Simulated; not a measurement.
# CsHgAl3O6, a composed functional: a self-consistent calculation at fixed positions

Program: an electronic-structure code (development build), plane waves with its own PAW datasets. The cell is a known structure type with other elements put in, at an estimated volume. It was generated, and needn't be a real material.

## Input

Lengths are in Å, energies in eV and positions fractional. Keys for the starting density, mixing and convergence are left out.

```yaml
crystal:
  lattice:
    - [5.760456, 0.0, 0.0]
    - [0.0, 5.760456, 0.0]
    - [0.0, 0.0, 5.760456]
  atoms:
    - { symbol: Cs, position: [0.0, 0.0, 0.0] }
    - { symbol: Hg, position: [0.5, 0.5, 0.5] }
    - { symbol: Al, position: [0.0, 0.5, 0.5] }
    - { symbol: Al, position: [0.5, 0.0, 0.5] }
    - { symbol: Al, position: [0.5, 0.5, 0.0] }
    - { symbol: O, position: [0.0, 0.24, 0.5] }
    - { symbol: O, position: [0.0, 0.76, 0.5] }
    - { symbol: O, position: [0.5, 0.0, 0.24] }
    - { symbol: O, position: [0.5, 0.0, 0.76] }
    - { symbol: O, position: [0.24, 0.5, 0.0] }
    - { symbol: O, position: [0.76, 0.5, 0.0] }
kpoints:
  mp_grid: { grid: [3, 3, 3], shift: [0.5, 0.5, 0.5] }
magnetization:
  spin_polarized: false
scf:
  occupations: { method: fermi_dirac }
  lower_state_search: "off"
hamiltonian:
  pseudopotentials: { kind: paw }
  xc:
    exchange: { pbe: { weight: 1.0, kappa: 0.652, mu: 0.1745 } }
    correlation: pbe
basis:
  ecutwfc: 420
```

## Result

- Free energy: -24319.9158 eV per cell, -2210.9014 eV per atom (its zero depends on the PAW datasets)
- Energy extrapolated to zero smearing: -24319.7518 eV per cell
- Valence electrons: 74
- k-points at the start of the run: 4
- Spin: not polarised

Electrons near each atom are the smooth valence density's integral over a sphere (radii in Å: Cs 1.40, Hg 1.40, Al 1.40, O 0.95). The spheres may overlap, only waves up to 11 Å⁻¹ are summed, and the values aren't ionic charges.

| Atom | Electrons |
|---|---|
| Cs 1 | 6.69 |
| Hg 2 | 18.45 |
| Al 3 | 5.30 |
| Al 4 | 5.30 |
| Al 5 | 5.30 |
| O 6 | 5.68 |
| O 7 | 5.68 |
| O 8 | 5.68 |
| O 9 | 5.68 |
| O 10 | 5.68 |
| O 11 | 5.68 |

Long-wave Fourier components of the smooth valence density, as its integral over the cell times exp(-iG·r), in electrons:

| h k l | d, Å | Re | Im |
|---|---|---|---|
| 0 0 1 | 5.761 | -11.6 | 0.00 |
| 0 1 0 | 5.761 | -11.6 | 0.00 |
| 1 0 0 | 5.761 | -11.6 | 0.00 |
| 0 1 1 | 4.073 | 8.40 | 0.00 |
| 0 1 -1 | 4.073 | 8.40 | 0.00 |
| 1 0 1 | 4.073 | 8.40 | 0.00 |
| 1 0 -1 | 4.073 | 8.40 | 0.00 |
| 1 1 0 | 4.073 | 8.40 | 0.00 |
| 1 -1 0 | 4.073 | 8.40 | 0.00 |
| 1 1 1 | 3.326 | -9.69 | 0.00 |
| 1 1 -1 | 3.326 | -9.69 | 0.00 |
| 1 -1 1 | 3.326 | -9.69 | 0.00 |
| 1 -1 -1 | 3.326 | -9.69 | 0.00 |
| 0 0 2 | 2.880 | 24.7 | 0.00 |

This state isn't known to be the ground state.
